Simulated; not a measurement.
# Ag3SI, PBE0: a self-consistent calculation at fixed positions

Program: an electronic-structure code (development build), plane waves with its own PAW datasets. The cell is strained, with displaced atoms. It was generated, and needn't be a real material.

## Input

Lengths are in Å, energies in eV and positions fractional. Keys for the starting density, mixing and convergence are left out.

```yaml
crystal:
  lattice:
    - [4.876962, -0.001162, -0.006347]
    - [-0.001162, 4.915642, 0.015891]
    - [-0.006347, 0.015891, 4.865255]
  atoms:
    - { symbol: Ag, position: [0.464309, 0.502353, 0.99541] }
    - { symbol: Ag, position: [0.98849, 0.514469, 0.497916] }
    - { symbol: Ag, position: [0.512822, 0.008451, 0.506262] }
    - { symbol: S, position: [0.495915, 0.50068, 0.502588] }
    - { symbol: I, position: [0.995997, 0.023514, 0.008427] }
kpoints:
  mp_grid: { grid: [2, 2, 2], shift: [0, 0, 0] }
magnetization:
  spin_polarized: false
scf:
  occupations: { method: fermi_dirac }
hamiltonian:
  pseudopotentials: { kind: paw }
  xc: pbe0
basis:
  ecutwfc: 420
```

## Result

The hybrid ran on the mesh above. Its free energy and density were then corrected to a 4×4×4 mesh, by adding the change that a PBE run showed between the two meshes.

- Free energy: -31199.7704 eV per cell, -6239.9541 eV per atom (its zero depends on the PAW datasets)
- Valence electrons: 80
- k-points at the start of the run: 8
- Spin: not polarised

Electrons near each atom are the smooth valence density's integral over a sphere (radii in Å: Ag 1.40, S 1.32, I 1.40). The spheres may overlap, only waves up to 11 Å⁻¹ are summed, and the values aren't ionic charges.

| Atom | Electrons |
|---|---|
| Ag 1 | 18.02 |
| Ag 2 | 18.02 |
| Ag 3 | 18.00 |
| S 4 | 5.61 |
| I 5 | 15.08 |

Long-wave Fourier components of the smooth valence density, as its integral over the cell times exp(-iG·r), in electrons:

| h k l | d, Å | Re | Im |
|---|---|---|---|
| 0 1 0 | 4.916 | -6.86 | -1.16 |
| 1 0 0 | 4.877 | -6.34 | -0.88 |
| 0 0 1 | 4.865 | -6.75 | 0.23 |
| 0 1 1 | 3.469 | 0.52 | -2.32 |
| 1 -1 0 | 3.463 | 0.34 | 3.45 |
| 1 1 0 | 3.461 | 0.45 | 3.67 |
| 1 0 -1 | 3.449 | 0.94 | -3.06 |
| 0 1 -1 | 3.447 | 0.58 | -1.66 |
| 1 0 1 | 3.440 | 1.07 | -6.58 |
| 1 -1 -1 | 2.830 | 43.0 | 6.53 |
| 1 1 1 | 2.824 | 42.9 | -0.97 |
| 1 1 -1 | 2.817 | 43.2 | -0.10 |
| 1 -1 1 | 2.813 | 42.7 | 5.63 |
| 0 2 0 | 2.458 | 41.5 | -5.83 |

This state isn't known to be the ground state.
